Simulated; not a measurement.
# SmSi2Ag2, PBE +U with spin-orbit coupling: a self-consistent calculation at fixed positions

Program: an electronic-structure code (development build), plane waves with its own PAW datasets. The cell is a known structure type with other elements put in, at an estimated volume. It was generated, and needn't be a real material.

## Input

Lengths are in Å, energies in eV and positions fractional. Keys for the starting density, mixing and convergence are left out.

```yaml
crystal:
  lattice:
    - [0.0, 4.113138, 0.0]
    - [4.113138, 0.0, 0.0]
    - [2.056569, 2.056569, -5.33947]
  atoms:
    - { symbol: Sm, position: [0.0, 0.0, 0.0] }
    - { symbol: Si, position: [0.3963, 0.3963, 0.2074] }
    - { symbol: Si, position: [0.6037, 0.6037, 0.7926] }
    - { symbol: Ag, position: [0.75, 0.25, 0.5] }
    - { symbol: Ag, position: [0.25, 0.75, 0.5] }
kpoints:
  mp_grid: { grid: [5, 5, 4], shift: [0.0, 0.0, 0.0] }
magnetization:
  noncollinear: true
  spin_orbit: true
scf:
  occupations: { method: fermi_dirac }
hamiltonian:
  pseudopotentials: { kind: paw_fr }
  xc: pbe
  hubbard:
    projectors: all-electron-ortho-atomic
    sites: [{ species: Sm, l: f, u_eff: 5.47 }]
    double_counting: amf
basis:
  ecutwfc: 420
```

## Result

- Free energy: -24716.6707 eV per cell, -4943.3341 eV per atom (its zero depends on the PAW datasets)
- Energy extrapolated to zero smearing: -24716.6420 eV per cell
- Valence electrons: 62
- k-points at the start of the run: 33
- Spin: spinor wavefunctions, with every site's spin moment under 0.01 μB

Electrons near each atom are the smooth valence density's integral over a sphere (radii in Å: Sm 1.40, Si 1.40, Ag 1.40). The spheres may overlap, only waves up to 11 Å⁻¹ are summed, and the values aren't ionic charges.

| Atom | Electrons |
|---|---|
| Sm 1 | 13.84 |
| Si 2 | 3.61 |
| Si 3 | 3.61 |
| Ag 4 | 18.29 |
| Ag 5 | 18.29 |

Eigenvalues of the Hubbard occupation matrices (spin and orbital together):

- Sm 1 4f: 0.00 0.00 0.00 0.00 0.00 0.00 0.00 0.00 0.93 0.93 0.98 0.98 0.98 0.98

Long-wave Fourier components of the smooth valence density, as its integral over the cell times exp(-iG·r), in electrons:

| h k l | d, Å | Re | Im |
|---|---|---|---|
| 0 0 1 | 5.340 | -18.7 | 0.00 |
| 0 1 0 | 3.838 | 7.75 | 0.00 |
| 0 1 1 | 3.838 | 7.75 | 0.00 |
| 1 0 0 | 3.838 | 7.75 | 0.00 |
| 1 0 1 | 3.838 | 7.75 | 0.00 |
| 1 1 1 | 2.908 | -14.2 | 0.00 |
| 1 -1 0 | 2.908 | -14.2 | 0.00 |
| 0 1 2 | 2.692 | 8.36 | 0.00 |
| 0 1 -1 | 2.692 | 8.36 | 0.00 |
| 1 0 2 | 2.692 | 8.36 | 0.00 |
| 1 0 -1 | 2.692 | 8.36 | 0.00 |
| 0 0 2 | 2.670 | 29.5 | 0.00 |
| 1 1 0 | 2.554 | 29.8 | 0.00 |
| 1 1 2 | 2.554 | 29.8 | 0.00 |

A later search on this cell and these settings reached a state 266 meV per atom lower, so the state above isn't the ground state. An open f shell has many self-consistent states, and a run often ends in a higher one.
